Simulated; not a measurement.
# Y2Cr2N8, a composed functional: a self-consistent calculation at fixed positions

Program: an electronic-structure code (development build), plane waves with its own PAW datasets. The cell is a known structure type with other elements put in, at an estimated volume. It was generated, and needn't be a real material.

## Input

Lengths are in Å, energies in eV and positions fractional. Keys for the starting density, mixing and convergence are left out.

```yaml
crystal:
  lattice:
    - [-3.56693594, 3.56693594, 3.13511195]
    - [3.56693594, -3.56693594, 3.13511195]
    - [3.56693594, 3.56693594, -3.13511195]
  atoms:
    - { symbol: "Y", position: [0.0, 0.0, 0.0] }
    - { symbol: "Y", position: [0.75, 0.25, 0.5] }
    - { symbol: Cr, position: [0.5, 0.5, 0.0] }
    - { symbol: Cr, position: [0.25, 0.75, 0.5] }
    - { symbol: "N", position: [0.514, 0.332, 0.182] }
    - { symbol: "N", position: [0.082, 0.4, 0.318] }
    - { symbol: "N", position: [0.15, 0.332, 0.818] }
    - { symbol: "N", position: [0.082, 0.764, 0.682] }
    - { symbol: "N", position: [0.236, 0.918, 0.318] }
    - { symbol: "N", position: [0.668, 0.486, 0.818] }
    - { symbol: "N", position: [0.6, 0.918, 0.682] }
    - { symbol: "N", position: [0.668, 0.85, 0.182] }
kpoints:
  mp_grid: { grid: [4, 4, 4], shift: [0.0, 0.0, 0.0] }
magnetization:
  spin_polarized: false
scf:
  occupations: { method: fermi_dirac }
  lower_state_search: "off"
hamiltonian:
  pseudopotentials: { kind: paw }
  xc: { exchange: { rpw86: 0.3, b88: 0.7 }, correlation: pbesol }
basis:
  ecutwfc: 420
```

## Result

- Free energy: -17637.0592 eV per cell, -1469.7549 eV per atom (its zero depends on the PAW datasets)
- Energy extrapolated to zero smearing: -17636.9330 eV per cell
- Valence electrons: 90
- k-points at the start of the run: 13
- Spin: not polarised

Electrons near each atom are the smooth valence density's integral over a sphere (radii in Å: Y 1.40, Cr 1.40, N 1.02). The spheres may overlap, only waves up to 11 Å⁻¹ are summed, and the values aren't ionic charges.

| Atom | Electrons |
|---|---|
| Y 1 | 9.08 |
| Y 2 | 9.08 |
| Cr 3 | 16.43 |
| Cr 4 | 16.43 |
| N 5 | 4.85 |
| N 6 | 4.85 |
| N 7 | 4.85 |
| N 8 | 4.85 |
| N 9 | 4.85 |
| N 10 | 4.85 |
| N 11 | 4.85 |
| N 12 | 4.85 |

Long-wave Fourier components of the smooth valence density, as its integral over the cell times exp(-iG·r), in electrons:

| h k l | d, Å | Re | Im |
|---|---|---|---|
| 0 1 0 | 4.710 | -5.41 | 5.41 |
| 0 1 -1 | 4.710 | -5.41 | -5.41 |
| 1 0 0 | 4.710 | -5.41 | -5.41 |
| 1 0 -1 | 4.710 | -5.41 | 5.41 |
| 1 -1 1 | 3.567 | 38.3 | 0.00 |
| 1 -1 -1 | 3.567 | 38.3 | 0.00 |
| 0 1 1 | 2.844 | -9.27 | -9.27 |
| 0 1 -2 | 2.844 | -9.27 | 9.27 |
| 1 0 1 | 2.844 | -9.27 | 9.27 |
| 1 0 -2 | 2.844 | -9.27 | -9.27 |
| 1 -2 0 | 2.844 | -9.27 | 9.27 |
| 1 -2 1 | 2.844 | -9.27 | -9.27 |
| 2 -1 0 | 2.844 | -9.27 | 9.27 |
| 2 -1 -1 | 2.844 | -9.27 | -9.27 |

This state isn't known to be the ground state.
